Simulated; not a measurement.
# Li2GeTeO6, r2SCAN: a self-consistent calculation at fixed positions

Program: an electronic-structure code (development build), plane waves with its own PAW datasets. The cell is disordered. It was generated, and needn't be a real material.

## Input

Lengths are in Å, energies in eV and positions fractional. Keys for the starting density, mixing and convergence are left out.

```yaml
crystal:
  lattice:
    - [4.466653, -0.47216, 0.169718]
    - [0.150161, 4.140587, 0.598584]
    - [-0.312292, 0.020845, 5.722797]
  atoms:
    - { symbol: Li, position: [0.775814, 0.309821, 0.388888] }
    - { symbol: Li, position: [0.517221, 0.914473, 0.741002] }
    - { symbol: Ge, position: [0.318046, 0.664182, 0.367039] }
    - { symbol: Te, position: [0.963629, 0.56417, 0.948728] }
    - { symbol: O, position: [0.17129, 0.069739, 0.991151] }
    - { symbol: O, position: [0.360199, 0.399301, 0.761291] }
    - { symbol: O, position: [0.563308, 0.197688, 0.046752] }
    - { symbol: O, position: [0.00454, 0.051824, 0.703633] }
    - { symbol: O, position: [0.236735, 0.142988, 0.445276] }
    - { symbol: O, position: [0.879026, 0.839827, 0.274593] }
kpoints:
  mp_grid: { grid: [4, 4, 3], shift: [0.0, 0.0, 0.5] }
magnetization:
  spin_polarized: false
scf:
  occupations: { method: fermi_dirac }
  lower_state_search: "off"
hamiltonian:
  pseudopotentials: { kind: paw }
  xc: r2scan
basis:
  ecutwfc: 500
```

## Result

- Free energy: -15101.8933 eV per cell, -1510.1893 eV per atom (its zero depends on the PAW datasets)
- Energy extrapolated to zero smearing: -15101.8005 eV per cell
- Valence electrons: 72
- k-points at the start of the run: 26
- Spin: not polarised

Electrons near each atom are the smooth valence density's integral over a sphere (radii in Å: Li 1.40, Ge 1.40, Te 1.40, O 0.95). The spheres may overlap, only waves up to 11 Å⁻¹ are summed, and the values aren't ionic charges.

| Atom | Electrons |
|---|---|
| Li 1 | 2.95 |
| Li 2 | 3.05 |
| Ge 3 | 12.70 |
| Te 4 | 13.91 |
| O 5 | 5.49 |
| O 6 | 5.50 |
| O 7 | 5.46 |
| O 8 | 5.48 |
| O 9 | 5.54 |
| O 10 | 5.51 |

Long-wave Fourier components of the smooth valence density, as its integral over the cell times exp(-iG·r), in electrons:

| h k l | d, Å | Re | Im |
|---|---|---|---|
| 0 0 1 | 5.671 | 5.87 | -1.93 |
| 1 0 0 | 4.486 | 8.76 | -13.5 |
| 0 1 0 | 4.135 | -2.37 | 1.85 |
| 0 1 1 | 3.596 | 4.77 | -4.17 |
| 1 0 -1 | 3.532 | 8.36 | 5.00 |
| 1 0 1 | 3.505 | 7.44 | 11.9 |
| 1 -1 0 | 3.137 | 0.89 | -4.03 |
| 0 1 -1 | 3.134 | -12.1 | -3.68 |
| 1 1 0 | 2.952 | 1.23 | 5.28 |
| 1 -1 -1 | 2.889 | -7.43 | -18.4 |
| 0 0 2 | 2.836 | 3.64 | 16.4 |
| 1 1 1 | 2.729 | -10.4 | -2.09 |
| 1 -1 1 | 2.621 | -4.42 | -7.68 |
| 1 1 -1 | 2.520 | -13.8 | 9.72 |

This state isn't known to be the ground state.
